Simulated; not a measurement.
# YbAs, LDA +U with spin-orbit coupling: a self-consistent calculation at fixed positions

Program: an electronic-structure code (development build), plane waves with its own PAW datasets. The cell is a known structure type with other elements put in, at an estimated volume. It was generated, and needn't be a real material.

## Input

Lengths are in Å, energies in eV and positions fractional. Keys for the starting density, mixing and convergence are left out.

```yaml
crystal:
  lattice:
    - [0.0, 2.89497099, 2.89497099]
    - [2.89497099, 0.0, 2.89497099]
    - [2.89497099, 2.89497099, 0.0]
  atoms:
    - { symbol: Yb, position: [0.0, 0.0, 0.0] }
    - { symbol: As, position: [0.5, 0.5, 0.5] }
kpoints:
  mp_grid: { grid: [5, 5, 5], shift: [0.0, 0.0, 0.0] }
magnetization:
  noncollinear: true
  spin_orbit: true
scf:
  occupations: { method: fermi_dirac, width: 0.0744 }
hamiltonian:
  pseudopotentials: { kind: paw_fr }
  xc: lda
  hubbard:
    projectors: all-electron-ortho-atomic
    sites: [{ species: Yb, l: f, u_eff: 5.67 }]
basis:
  ecutwfc: 420
```

## Result

- Free energy: -18351.2478 eV per cell, -9175.6239 eV per atom (its zero depends on the PAW datasets)
- Energy extrapolated to zero smearing: -18351.2288 eV per cell
- Valence electrons: 39
- k-points at the start of the run: 10
- Spin: spinor wavefunctions, with every site's spin moment under 0.01 μB

Electrons near each atom are the smooth valence density's integral over a sphere (radii in Å: Yb 1.40, As 1.40). The spheres may overlap, only waves up to 11 Å⁻¹ are summed, and the values aren't ionic charges.

| Atom | Electrons |
|---|---|
| Yb 1 | 22.12 |
| As 2 | 14.10 |

Eigenvalues of the Hubbard occupation matrices (spin and orbital together):

- Yb 1 4f: 0.95 0.95 0.97 0.97 0.97 0.97 0.99 0.99 0.99 0.99 0.99 0.99 1.00 1.00

Long-wave Fourier components of the smooth valence density, as its integral over the cell times exp(-iG·r), in electrons:

| h k l | d, Å | Re | Im |
|---|---|---|---|
| 0 0 1 | 3.343 | 6.68 | 0.00 |
| 0 1 0 | 3.343 | 6.68 | 0.00 |
| 1 0 0 | 3.343 | 6.68 | 0.00 |
| 1 1 1 | 3.343 | 6.68 | 0.00 |
| 0 1 1 | 2.895 | 26.0 | 0.00 |
| 1 0 1 | 2.895 | 26.0 | 0.00 |
| 1 1 0 | 2.895 | 26.0 | 0.00 |
| 0 1 -1 | 2.047 | 19.5 | 0.00 |
| 1 0 -1 | 2.047 | 19.5 | 0.00 |
| 1 1 2 | 2.047 | 19.5 | 0.00 |
| 1 2 1 | 2.047 | 19.5 | 0.00 |
| 1 -1 0 | 2.047 | 19.5 | 0.00 |
| 2 1 1 | 2.047 | 19.5 | 0.00 |
| 0 1 2 | 1.746 | 4.01 | 0.00 |

A later search on this cell and these settings reached a lower state, so the state above isn't the ground state.
